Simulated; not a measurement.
# O6WBa2Pd, RPBE: a self-consistent calculation at fixed positions

Program: an electronic-structure code (development build), plane waves with its own PAW datasets. The cell is a known structure type with other elements put in, at an estimated volume. It was generated, and needn't be a real material.

## Input

Lengths are in Å, energies in eV and positions fractional. Keys for the starting density, mixing and convergence are left out.

```yaml
crystal:
  lattice:
    - [0.0, 4.068827, 4.068827]
    - [4.068827, 0.0, 4.068827]
    - [4.068827, 4.068827, 0.0]
  atoms:
    - { symbol: O, position: [0.77, 0.23, 0.23] }
    - { symbol: O, position: [0.23, 0.77, 0.23] }
    - { symbol: O, position: [0.23, 0.77, 0.77] }
    - { symbol: O, position: [0.77, 0.23, 0.77] }
    - { symbol: O, position: [0.23, 0.23, 0.77] }
    - { symbol: O, position: [0.77, 0.77, 0.23] }
    - { symbol: W, position: [0.0, 0.0, 0.0] }
    - { symbol: Ba, position: [0.25, 0.25, 0.25] }
    - { symbol: Ba, position: [0.75, 0.75, 0.75] }
    - { symbol: Pd, position: [0.5, 0.5, 0.5] }
kpoints:
  mp_grid: { grid: [4, 4, 4], shift: [0.0, 0.0, 0.0] }
magnetization:
  spin_polarized: false
scf:
  occupations: { method: fermi_dirac, width: 0.0867 }
  lower_state_search: "off"
hamiltonian:
  pseudopotentials: { kind: paw }
  xc: rpbe
basis:
  ecutwfc: 420
```

## Result

- Free energy: -32716.9925 eV per cell, -3271.6993 eV per atom (its zero depends on the PAW datasets)
- Energy extrapolated to zero smearing: -32716.9281 eV per cell
- Valence electrons: 88
- k-points at the start of the run: 8
- Spin: not polarised

Electrons near each atom are the smooth valence density's integral over a sphere (radii in Å: O 0.95, W 1.40, Ba 1.40, Pd 1.40). The spheres may overlap, only waves up to 11 Å⁻¹ are summed, and the values aren't ionic charges.

| Atom | Electrons |
|---|---|
| O 1 | 5.77 |
| O 2 | 5.77 |
| O 3 | 5.77 |
| O 4 | 5.77 |
| O 5 | 5.77 |
| O 6 | 5.77 |
| W 7 | 14.11 |
| Ba 8 | 7.41 |
| Ba 9 | 7.41 |
| Pd 10 | 17.24 |

Long-wave Fourier components of the smooth valence density, as its integral over the cell times exp(-iG·r), in electrons:

| h k l | d, Å | Re | Im |
|---|---|---|---|
| 0 0 1 | 4.698 | -0.48 | 0.00 |
| 0 1 0 | 4.698 | -0.48 | 0.00 |
| 1 0 0 | 4.698 | -0.48 | 0.00 |
| 1 1 1 | 4.698 | -0.48 | 0.00 |
| 0 1 1 | 4.069 | 23.3 | 0.00 |
| 1 0 1 | 4.069 | 23.3 | 0.00 |
| 1 1 0 | 4.069 | 23.3 | 0.00 |
| 0 1 -1 | 2.877 | 16.1 | 0.00 |
| 1 0 -1 | 2.877 | 16.1 | 0.00 |
| 1 1 2 | 2.877 | 16.1 | 0.00 |
| 1 2 1 | 2.877 | 16.1 | 0.00 |
| 1 -1 0 | 2.877 | 16.1 | 0.00 |
| 2 1 1 | 2.877 | 16.1 | 0.00 |
| 0 1 2 | 2.454 | -5.06 | 0.00 |

This state isn't known to be the ground state.
